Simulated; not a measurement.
# Sc5Ge4, HSE06: a self-consistent calculation at fixed positions

Program: an electronic-structure code (development build), plane waves with its own PAW datasets. The cell is a known structure type with other elements put in, at an estimated volume. It was generated, and needn't be a real material.

## Input

Lengths are in Å, energies in eV and positions fractional. Keys for the starting density, mixing and convergence are left out.

```yaml
crystal:
  lattice:
    - [0.0, 0.0, 3.50253]
    - [5.002922, -5.002922, 1.751265]
    - [5.002922, 5.002922, -1.751265]
  atoms:
    - { symbol: Sc, position: [0.0, 0.0, 0.0] }
    - { symbol: Ge, position: [0.284, 0.7678, 0.3358] }
    - { symbol: Ge, position: [0.0518, 0.6642, 0.7678] }
    - { symbol: Ge, position: [0.716, 0.2322, 0.6642] }
    - { symbol: Ge, position: [0.9482, 0.3358, 0.2322] }
    - { symbol: Sc, position: [0.3682, 0.9368, 0.6732] }
    - { symbol: Sc, position: [0.305, 0.3268, 0.9368] }
    - { symbol: Sc, position: [0.6318, 0.0632, 0.3268] }
    - { symbol: Sc, position: [0.695, 0.6732, 0.0632] }
kpoints:
  mp_grid: { grid: [3, 2, 2], shift: [0, 0, 0] }
magnetization:
  spin_polarized: false
scf:
  occupations: { method: fermi_dirac, width: 0.0169 }
hamiltonian:
  pseudopotentials: { kind: paw }
  xc: hse06
basis:
  ecutwfc: 420
```

## Result

The hybrid ran on the mesh above. Its free energy and density were then corrected to a 5×3×3 mesh, by adding the change that a PBE run showed between the two meshes.

- Free energy: -27864.4386 eV per cell, -3096.0487 eV per atom (its zero depends on the PAW datasets)
- Valence electrons: 111
- k-points at the start of the run: 8
- Spin: not polarised

Electrons near each atom are the smooth valence density's integral over a sphere (radii in Å: Sc 1.40, Ge 1.40). The spheres may overlap, only waves up to 11 Å⁻¹ are summed, and the values aren't ionic charges.

| Atom | Electrons |
|---|---|
| Sc 1 | 9.70 |
| Ge 2 | 13.09 |
| Ge 3 | 13.09 |
| Ge 4 | 13.09 |
| Ge 5 | 13.09 |
| Sc 6 | 9.74 |
| Sc 7 | 9.74 |
| Sc 8 | 9.74 |
| Sc 9 | 9.74 |

Long-wave Fourier components of the smooth valence density, as its integral over the cell times exp(-iG·r), in electrons:

| h k l | d, Å | Re | Im |
|---|---|---|---|
| 0 0 1 | 7.075 | 8.23 | 0.00 |
| 0 1 0 | 7.075 | 8.22 | 0.00 |
| 0 1 1 | 5.003 | -8.86 | 0.00 |
| 0 1 -1 | 5.003 | -8.84 | 0.00 |
| 0 0 2 | 3.538 | -21.7 | 0.00 |
| 0 2 0 | 3.538 | -21.6 | 0.00 |
| 1 0 0 | 3.306 | 8.02 | 0.00 |
| 1 0 -1 | 3.306 | 7.99 | 0.00 |
| 1 1 0 | 3.306 | 7.99 | 0.00 |
| 1 1 -1 | 3.306 | 8.01 | 0.00 |
| 0 1 2 | 3.164 | -4.59 | 0.00 |
| 0 1 -2 | 3.164 | 13.1 | 0.00 |
| 0 2 1 | 3.164 | 13.1 | 0.00 |
| 0 2 -1 | 3.164 | -4.60 | 0.00 |

This state isn't known to be the ground state.
